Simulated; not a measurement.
# TbPb2, LDA: a self-consistent calculation at fixed positions

Program: an electronic-structure code (development build), plane waves with its own PAW datasets. The cell is a known structure type with other elements put in, then strained and with its atoms displaced. It was generated, and needn't be a real material.

## Input

Lengths are in Å, energies in eV and positions fractional. Keys for the starting density, mixing and convergence are left out.

```yaml
crystal:
  lattice:
    - [-0.040708, 3.614077, -0.047244]
    - [3.649212, -0.040708, -0.051129]
    - [1.894754, 1.870309, -6.408049]
  atoms:
    - { symbol: Tb, position: [0.989956, 0.101347, 0.018469] }
    - { symbol: Pb, position: [0.277124, 0.398583, 0.339724] }
    - { symbol: Pb, position: [0.617446, 0.63919, 0.648661] }
kpoints:
  mp_grid: { grid: [5, 5, 3], shift: [0.5, 0.5, 0.0] }
magnetization:
  spin_polarized: false
scf:
  occupations: { method: gaussian, width: 0.1501 }
  lower_state_search: "off"
hamiltonian:
  pseudopotentials: { kind: paw }
  xc: lda
basis:
  ecutwfc: 420
```

## Result

- Free energy: -32934.0150 eV per cell, -10978.0050 eV per atom (its zero depends on the PAW datasets)
- Energy extrapolated to zero smearing: -32933.7965 eV per cell
- Valence electrons: 47
- k-points at the start of the run: 38
- Spin: not polarised

Electrons near each atom are the smooth valence density's integral over a sphere (radii in Å: Tb 1.40, Pb 1.40). The spheres may overlap, only waves up to 11 Å⁻¹ are summed, and the values aren't ionic charges.

| Atom | Electrons |
|---|---|
| Tb 1 | 16.93 |
| Pb 2 | 12.14 |
| Pb 3 | 12.11 |

Long-wave Fourier components of the smooth valence density, as its integral over the cell times exp(-iG·r), in electrons:

| h k l | d, Å | Re | Im |
|---|---|---|---|
| 0 0 1 | 6.355 | 3.04 | -2.43 |
| 0 1 1 | 3.533 | 6.78 | -8.71 |
| 1 0 1 | 3.499 | 5.61 | -3.53 |
| 0 1 0 | 3.479 | -2.10 | -6.21 |
| 1 0 0 | 3.451 | 5.00 | -1.90 |
| 0 0 2 | 3.178 | 6.09 | -3.23 |
| 0 1 2 | 2.804 | 19.6 | -9.02 |
| 1 0 2 | 2.786 | 23.4 | 3.49 |
| 0 1 -1 | 2.726 | 22.3 | -7.39 |
| 1 0 -1 | 2.713 | 23.2 | 5.78 |
| 1 -1 0 | 2.597 | 18.7 | 11.9 |
| 1 1 1 | 2.538 | 19.0 | -3.60 |
| 1 -1 -1 | 2.405 | -1.63 | 3.40 |
| 1 -1 1 | 2.403 | 5.19 | 3.82 |

This state isn't known to be the ground state.
